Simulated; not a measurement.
# Fe4Sb2, a composed functional: a self-consistent calculation at fixed positions

Program: an electronic-structure code (development build), plane waves with its own PAW datasets. The cell is a known structure type with other elements put in, at an estimated volume. It was generated, and needn't be a real material.

## Input

Lengths are in Å, energies in eV and positions fractional. Keys for the starting density, mixing and convergence are left out.

```yaml
crystal:
  lattice:
    - [3.93666874, 0.0, 0.0]
    - [0.0, 3.93666874, 0.0]
    - [0.0, 0.0, 6.00675132]
  atoms:
    - { symbol: Fe, position: [0.0, 0.0, 0.0] }
    - { symbol: Fe, position: [0.5, 0.5, 0.0] }
    - { symbol: Sb, position: [0.5, 0.0, 0.7] }
    - { symbol: Sb, position: [0.0, 0.5, 0.3] }
    - { symbol: Fe, position: [0.5, 0.0, 0.27] }
    - { symbol: Fe, position: [0.0, 0.5, 0.73] }
kpoints:
  mp_grid: { grid: [5, 5, 3], shift: [0.0, 0.0, 0.0] }
magnetization:
  spin_polarized: false
scf:
  occupations: { method: tetrahedron }
  lower_state_search: "off"
hamiltonian:
  pseudopotentials: { kind: paw }
  xc: { exchange: { rpw86: 0.55, pbe: 0.45 }, correlation: pbe }
basis:
  ecutwfc: 420
```

## Result

- Free energy: -30999.5436 eV per cell, -5166.5906 eV per atom (its zero depends on the PAW datasets)
- Valence electrons: 94
- k-points at the start of the run: 12
- Spin: not polarised

Electrons near each atom are the smooth valence density's integral over a sphere (radii in Å: Fe 1.40, Sb 1.40). The spheres may overlap, only waves up to 11 Å⁻¹ are summed, and the values aren't ionic charges.

| Atom | Electrons |
|---|---|
| Fe 1 | 15.92 |
| Fe 2 | 15.92 |
| Sb 3 | 13.29 |
| Sb 4 | 13.29 |
| Fe 5 | 15.78 |
| Fe 6 | 15.78 |

Long-wave Fourier components of the smooth valence density, as its integral over the cell times exp(-iG·r), in electrons:

| h k l | d, Å | Re | Im |
|---|---|---|---|
| 0 0 1 | 6.007 | 17.6 | 0.00 |
| 0 1 1 | 3.293 | 0.00 | -5.81 |
| 0 1 -1 | 3.293 | 0.00 | 5.81 |
| 1 0 1 | 3.293 | 0.00 | 5.81 |
| 1 0 -1 | 3.293 | 0.00 | -5.81 |
| 0 0 2 | 3.003 | -13.6 | 0.00 |
| 1 1 0 | 2.784 | -16.6 | 0.00 |
| 1 -1 0 | 2.784 | -16.6 | 0.00 |
| 1 1 1 | 2.526 | 27.7 | 0.00 |
| 1 1 -1 | 2.526 | 27.7 | 0.00 |
| 1 -1 1 | 2.526 | 27.7 | 0.00 |
| 1 -1 -1 | 2.526 | 27.7 | 0.00 |
| 0 1 2 | 2.388 | 0.00 | -3.57 |
| 0 1 -2 | 2.388 | 0.00 | 3.57 |

This state isn't known to be the ground state.
